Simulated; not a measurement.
# Ba2CaNiO6, PBE: a self-consistent calculation at fixed positions

Program: an electronic-structure code (development build), plane waves with its own PAW datasets. The cell is a known structure type with other elements put in, then strained and with its atoms displaced. It was generated, and needn't be a real material.

## Input

Lengths are in Å, energies in eV and positions fractional. Keys for the starting density, mixing and convergence are left out.

```yaml
crystal:
  lattice:
    - [-0.011588, 4.204675, 4.17535]
    - [4.186364, -0.000958, 4.16472]
    - [4.17598, 4.183661, 0.009426]
  atoms:
    - { symbol: Ba, position: [0.217243, 0.24393, 0.289421] }
    - { symbol: Ba, position: [0.775191, 0.767737, 0.743374] }
    - { symbol: Ca, position: [0.50331, 0.475591, 0.513506] }
    - { symbol: Ni, position: [0.004381, 0.979824, 0.032656] }
    - { symbol: O, position: [0.755369, 0.225757, 0.216663] }
    - { symbol: O, position: [0.216477, 0.769273, 0.230217] }
    - { symbol: O, position: [0.251392, 0.767332, 0.759214] }
    - { symbol: O, position: [0.771471, 0.222199, 0.802494] }
    - { symbol: O, position: [0.224677, 0.227269, 0.778795] }
    - { symbol: O, position: [0.760684, 0.771347, 0.222449] }
kpoints:
  mp_grid: { grid: [4, 4, 4], shift: [0.5, 0.0, 0.5] }
magnetization:
  spin_polarized: false
scf:
  occupations: { method: fermi_dirac }
  lower_state_search: "off"
hamiltonian:
  pseudopotentials: { kind: paw }
  xc: pbe
basis:
  ecutwfc: 420
```

## Result

- Free energy: -22963.2373 eV per cell, -2296.3237 eV per atom (its zero depends on the PAW datasets)
- Energy extrapolated to zero smearing: -22963.0364 eV per cell
- Valence electrons: 84
- k-points at the start of the run: 32
- Spin: not polarised

Electrons near each atom are the smooth valence density's integral over a sphere (radii in Å: Ba 1.40, Ca 1.40, Ni 1.38, O 0.95). The spheres may overlap, only waves up to 11 Å⁻¹ are summed, and the values aren't ionic charges.

| Atom | Electrons |
|---|---|
| Ba 1 | 7.35 |
| Ba 2 | 7.36 |
| Ca 3 | 8.77 |
| Ni 4 | 18.99 |
| O 5 | 5.57 |
| O 6 | 5.64 |
| O 7 | 5.52 |
| O 8 | 5.52 |
| O 9 | 5.55 |
| O 10 | 5.54 |

Long-wave Fourier components of the smooth valence density, as its integral over the cell times exp(-iG·r), in electrons:

| h k l | d, Å | Re | Im |
|---|---|---|---|
| 1 0 0 | 4.846 | 13.6 | -0.12 |
| 0 1 0 | 4.829 | 13.5 | 0.88 |
| 1 1 1 | 4.828 | 12.8 | -1.68 |
| 0 0 1 | 4.814 | 11.8 | -2.46 |
| 1 0 1 | 4.195 | 22.0 | -1.74 |
| 0 1 1 | 4.187 | 22.1 | -0.96 |
| 1 1 0 | 4.165 | 22.1 | 2.73 |
| 1 -1 0 | 2.971 | 16.9 | -1.97 |
| 2 1 1 | 2.963 | 16.9 | -2.55 |
| 1 1 2 | 2.956 | 17.5 | -5.49 |
| 1 0 -1 | 2.953 | 16.3 | 5.17 |
| 1 2 1 | 2.953 | 17.0 | -0.95 |
| 0 1 -1 | 2.949 | 16.6 | 4.45 |
| 2 0 1 | 2.534 | 1.23 | -2.32 |

This state isn't known to be the ground state.
